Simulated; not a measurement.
# NiV2Se4, PBE0: a self-consistent calculation at fixed positions

Program: an electronic-structure code (development build), plane waves with its own PAW datasets. The cell is strained, with displaced atoms. It was generated, and needn't be a real material.

## Input

Lengths are in Å, energies in eV and positions fractional. Keys for the starting density, mixing and convergence are left out.

```yaml
crystal:
  lattice:
    - [0.0146, 3.392442, 0.001615]
    - [6.337577, -1.668738, 0.055366]
    - [2.668343, 0.009187, -5.426505]
  atoms:
    - { symbol: Ni, position: [0.975562, 0.992192, 0.003084] }
    - { symbol: V, position: [0.734518, 0.500921, 0.281623] }
    - { symbol: V, position: [0.245925, 0.498424, 0.722134] }
    - { symbol: Se, position: [0.625696, 0.247063, 0.027048] }
    - { symbol: Se, position: [0.334059, 0.751146, 0.996251] }
    - { symbol: Se, position: [0.114509, 0.228261, 0.555969] }
    - { symbol: Se, position: [0.878742, 0.81272, 0.457863] }
kpoints:
  mp_grid: { grid: [4, 2, 2], shift: [0, 0, 0] }
magnetization:
  spin_polarized: false
scf:
  occupations: { method: fermi_dirac }
hamiltonian:
  pseudopotentials: { kind: paw }
  xc: pbe0
basis:
  ecutwfc: 420
```

## Result

The hybrid ran on the mesh above. Its free energy and density were then corrected to a 6×3×4 mesh, by adding the change that a PBE run showed between the two meshes.

- Free energy: -33545.1784 eV per cell, -4792.1683 eV per atom (its zero depends on the PAW datasets)
- Valence electrons: 108
- k-points at the start of the run: 12
- Spin: not polarised

Electrons near each atom are the smooth valence density's integral over a sphere (radii in Å: Ni 1.38, V 1.40, Se 1.40). The spheres may overlap, only waves up to 11 Å⁻¹ are summed, and the values aren't ionic charges.

| Atom | Electrons |
|---|---|
| Ni 1 | 18.13 |
| V 2 | 12.31 |
| V 3 | 12.25 |
| Se 4 | 15.26 |
| Se 5 | 15.35 |
| Se 6 | 15.28 |
| Se 7 | 15.06 |

Long-wave Fourier components of the smooth valence density, as its integral over the cell times exp(-iG·r), in electrons:

| h k l | d, Å | Re | Im |
|---|---|---|---|
| 0 1 0 | 5.718 | 1.72 | -0.17 |
| 0 0 1 | 5.450 | 13.3 | -1.15 |
| 0 1 1 | 5.238 | 19.4 | 0.40 |
| 0 1 -1 | 3.296 | 7.40 | 2.26 |
| 1 0 0 | 3.260 | 16.4 | 0.72 |
| 1 -1 0 | 3.245 | 15.7 | 2.18 |
| 0 2 1 | 3.156 | 8.93 | -3.99 |
| 0 1 2 | 3.020 | 17.8 | 1.99 |
| 1 0 1 | 2.962 | 7.57 | 2.27 |
| 1 -1 -1 | 2.954 | 0.22 | -2.95 |
| 0 2 0 | 2.859 | -9.49 | 5.82 |
| 0 0 2 | 2.725 | 35.0 | -4.54 |
| 1 0 -1 | 2.657 | -33.3 | -2.68 |
| 1 -1 1 | 2.648 | -38.2 | -2.50 |

This state isn't known to be the ground state.
